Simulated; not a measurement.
# Na2, PBE: a self-consistent calculation at fixed positions

Program: an electronic-structure code (development build), plane waves with its own PAW datasets. The system is an isolated atom, molecule or cluster in a periodic box.

## Input

Lengths are in Å, energies in eV and positions fractional. Keys for the starting density, mixing and convergence are left out.

```yaml
crystal:
  lattice:
    - [10.389064, 0.0, 0.0]
    - [0.0, 9.808954, 0.0]
    - [0.0, 0.0, 8.492765]
  atoms:
    - { symbol: Na, position: [0.623067738, 0.407681604, 0.531627977], spin: 2.0 }
    - { symbol: Na, position: [0.376932262, 0.592318396, 0.468372023], spin: 0.0 }
kpoints:
  mp_grid: { grid: [1, 1, 1], shift: [0.0, 0.0, 0.0] }
magnetization:
  spin_polarized: true
scf:
  occupations: { method: gaussian, width: 0.0137 }
hamiltonian:
  pseudopotentials: { kind: paw }
  xc: pbe
basis:
  ecutwfc: 420
```

## Result

- Free energy: -2971.5668 eV per cell, -1485.7834 eV per atom (its zero depends on the PAW datasets)
- Energy extrapolated to zero smearing: -2971.5668 eV per cell
- Valence electrons: 18
- k-points at the start of the run: 1
- Spin: collinear, with every site's spin moment under 0.01 μB

Electrons near each atom are the smooth valence density's integral over a sphere (radii in Å: Na 1.40). The spheres may overlap, only waves up to 11 Å⁻¹ are summed, and the values aren't ionic charges.

| Atom | Electrons |
|---|---|
| Na 1 | 8.19 |
| Na 2 | 8.19 |

Long-wave Fourier components of the smooth valence density, as its integral over the cell times exp(-iG·r), in electrons:

| h k l | d, Å | Re | Im |
|---|---|---|---|
| 1 0 0 | 10.389 | -12.5 | 0.00 |
| 0 1 0 | 9.809 | -14.4 | 0.00 |
| 0 0 1 | 8.493 | -16.5 | 0.00 |
| 1 1 0 | 7.132 | 16.2 | 0.00 |
| 1 -1 0 | 7.132 | 3.94 | 0.00 |
| 1 0 1 | 6.575 | 9.36 | 0.00 |
| 1 0 -1 | 6.575 | 13.7 | 0.00 |
| 0 1 1 | 6.421 | 15.1 | 0.00 |
| 0 1 -1 | 6.421 | 11.7 | 0.00 |
| 1 1 1 | 5.462 | -14.6 | 0.00 |
| 1 1 -1 | 5.462 | -15.7 | 0.00 |
| 1 -1 1 | 5.462 | -0.61 | 0.00 |
| 1 -1 -1 | 5.462 | -6.55 | 0.00 |
| 2 0 0 | 5.194 | 0.68 | 0.00 |

This state isn't known to be the ground state.
